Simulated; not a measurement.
# Te4Ge4, PBE: a self-consistent calculation at fixed positions

Program: an electronic-structure code (development build), plane waves with its own PAW datasets. The cell is a known structure type with other elements put in, then strained and with its atoms displaced. It was generated, and needn't be a real material.

## Input

Lengths are in Å, energies in eV and positions fractional. Keys for the starting density, mixing and convergence are left out.

```yaml
crystal:
  lattice:
    - [11.55056, 0.232813, -0.335631]
    - [0.082429, 4.082353, 0.068516]
    - [-0.136179, 0.078518, 4.592639]
  atoms:
    - { symbol: Te, position: [0.137501, 0.76314, 0.479523] }
    - { symbol: Te, position: [0.353431, 0.255836, 0.048541] }
    - { symbol: Te, position: [0.667364, 0.720123, 0.991062] }
    - { symbol: Te, position: [0.844435, 0.223119, 0.518306] }
    - { symbol: Ge, position: [0.371767, 0.740116, 0.564829] }
    - { symbol: Ge, position: [0.112455, 0.280147, 0.131103] }
    - { symbol: Ge, position: [0.87977, 0.739653, 0.897711] }
    - { symbol: Ge, position: [0.618446, 0.245018, 0.402522] }
kpoints:
  mp_grid: { grid: [2, 5, 4], shift: [0.0, 0.5, 0.5] }
magnetization:
  spin_polarized: false
scf:
  occupations: { method: fermi_dirac, width: 0.0232 }
  lower_state_search: "off"
hamiltonian:
  pseudopotentials: { kind: paw }
  xc: pbe
basis:
  ecutwfc: 420
```

## Result

- Free energy: -45099.0635 eV per cell, -5637.3829 eV per atom (its zero depends on the PAW datasets)
- Energy extrapolated to zero smearing: -45099.0635 eV per cell
- Valence electrons: 120
- k-points at the start of the run: 20
- Spin: not polarised

Electrons near each atom are the smooth valence density's integral over a sphere (radii in Å: Te 1.40, Ge 1.40). The spheres may overlap, only waves up to 11 Å⁻¹ are summed, and the values aren't ionic charges.

| Atom | Electrons |
|---|---|
| Te 1 | 14.24 |
| Te 2 | 14.09 |
| Te 3 | 14.16 |
| Te 4 | 14.20 |
| Ge 5 | 12.53 |
| Ge 6 | 12.76 |
| Ge 7 | 12.85 |
| Ge 8 | 12.65 |

Long-wave Fourier components of the smooth valence density, as the integral over the cell of the density times exp(-iG·r), in electrons:

| h k l | d, Å | Re | Im |
|---|---|---|---|
| 1 0 0 | 11.528 | 2.46 | 2.04 |
| 2 0 0 | 5.764 | -14.4 | 0.74 |
| 0 0 1 | 4.585 | -3.22 | -6.79 |
| 1 0 -1 | 4.350 | 7.42 | 0.93 |
| 1 0 1 | 4.175 | -8.64 | 4.73 |
| 0 1 0 | 4.078 | -2.84 | 0.09 |
| 1 1 0 | 3.896 | 1.04 | 3.66 |
| 3 0 0 | 3.843 | 3.30 | -7.38 |
| 1 -1 0 | 3.795 | 1.09 | -1.76 |
| 2 0 -1 | 3.697 | 22.0 | 2.78 |
| 2 0 1 | 3.488 | -23.8 | 0.38 |
| 2 1 0 | 3.397 | -2.17 | -0.06 |
| 2 -1 0 | 3.265 | 2.50 | 4.64 |
| 0 1 1 | 3.102 | -29.5 | 1.17 |

This state isn't known to be the ground state.
